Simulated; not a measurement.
# Sb4Ho2, PBEsol: a self-consistent calculation at fixed positions

Program: an electronic-structure code (development build), plane waves with its own PAW datasets. The cell is a known structure type with other elements put in, then strained and with its atoms displaced. It was generated, and needn't be a real material.

## Input

Lengths are in Å, energies in eV and positions fractional. Keys for the starting density, mixing and convergence are left out.

```yaml
crystal:
  lattice:
    - [4.30719, -0.049771, 0.021798]
    - [-0.049771, 4.313379, 0.020334]
    - [0.045746, 0.042673, 9.207596]
  atoms:
    - { symbol: Sb, position: [0.073233, 0.013336, 0.02105] }
    - { symbol: Sb, position: [0.465275, 0.543399, 0.011969] }
    - { symbol: Sb, position: [0.472105, 0.008017, 0.664325] }
    - { symbol: Sb, position: [0.993558, 0.466889, 0.356629] }
    - { symbol: Ho, position: [0.512493, 0.997489, 0.255557], spin: -4.0 }
    - { symbol: Ho, position: [0.968872, 0.481841, 0.725475], spin: 4.0 }
kpoints:
  mp_grid: { grid: [4, 4, 2], shift: [0.0, 0.0, 0.0] }
magnetization:
  spin_polarized: true
scf:
  occupations: { method: methfessel_paxton, width: 0.0358 }
hamiltonian:
  pseudopotentials: { kind: paw }
  xc: pbesol
basis:
  ecutwfc: 420
```

## Result

- Free energy: -48050.9038 eV per cell, -8008.4840 eV per atom (its zero depends on the PAW datasets)
- Energy extrapolated to zero smearing: -48050.9040 eV per cell
- Valence electrons: 102
- k-points at the start of the run: 20
- Spin: collinear
- Total spin moment of the cell: about -0.1 μB

Electrons near each atom are the smooth valence density's integral over a sphere (radii in Å: Sb 1.40, Ho 1.40). The spheres may overlap, only waves up to 11 Å⁻¹ are summed, and the values aren't ionic charges. The spin moments are the program's own, from other spheres that don't overlap.

| Atom | Electrons | Spin moment, μB |
|---|---|---|
| Sb 1 | 13.23 | 0.00 |
| Sb 2 | 13.21 | 0.00 |
| Sb 3 | 13.12 | -0.03 |
| Sb 4 | 13.09 | -0.03 |
| Ho 5 | 18.94 | -3.60 |
| Ho 6 | 18.84 | 3.59 |

Long-wave Fourier components of the smooth valence density, as its integral over the cell times exp(-iG·r), in electrons:

| h k l | d, Å | Re | Im |
|---|---|---|---|
| 0 0 1 | 9.207 | 8.16 | -2.09 |
| 0 0 2 | 4.604 | -18.5 | -7.67 |
| 0 1 0 | 4.312 | 0.73 | -2.45 |
| 1 0 0 | 4.306 | -1.03 | -4.47 |
| 0 1 1 | 3.920 | 4.06 | -10.4 |
| 1 0 1 | 3.916 | -4.66 | 6.08 |
| 0 1 -1 | 3.891 | 2.36 | 18.2 |
| 1 0 -1 | 3.885 | -3.36 | -19.6 |
| 0 1 2 | 3.162 | -1.79 | -9.25 |
| 1 0 2 | 3.161 | -0.31 | 2.23 |
| 0 1 -2 | 3.132 | -4.09 | 16.5 |
| 1 0 -2 | 3.129 | 4.56 | -19.9 |
| 1 -1 0 | 3.083 | -28.5 | 0.59 |
| 0 0 3 | 3.069 | 41.8 | -7.57 |

This state isn't known to be the ground state. An open f shell has many self-consistent states, and a run often ends in a higher one.
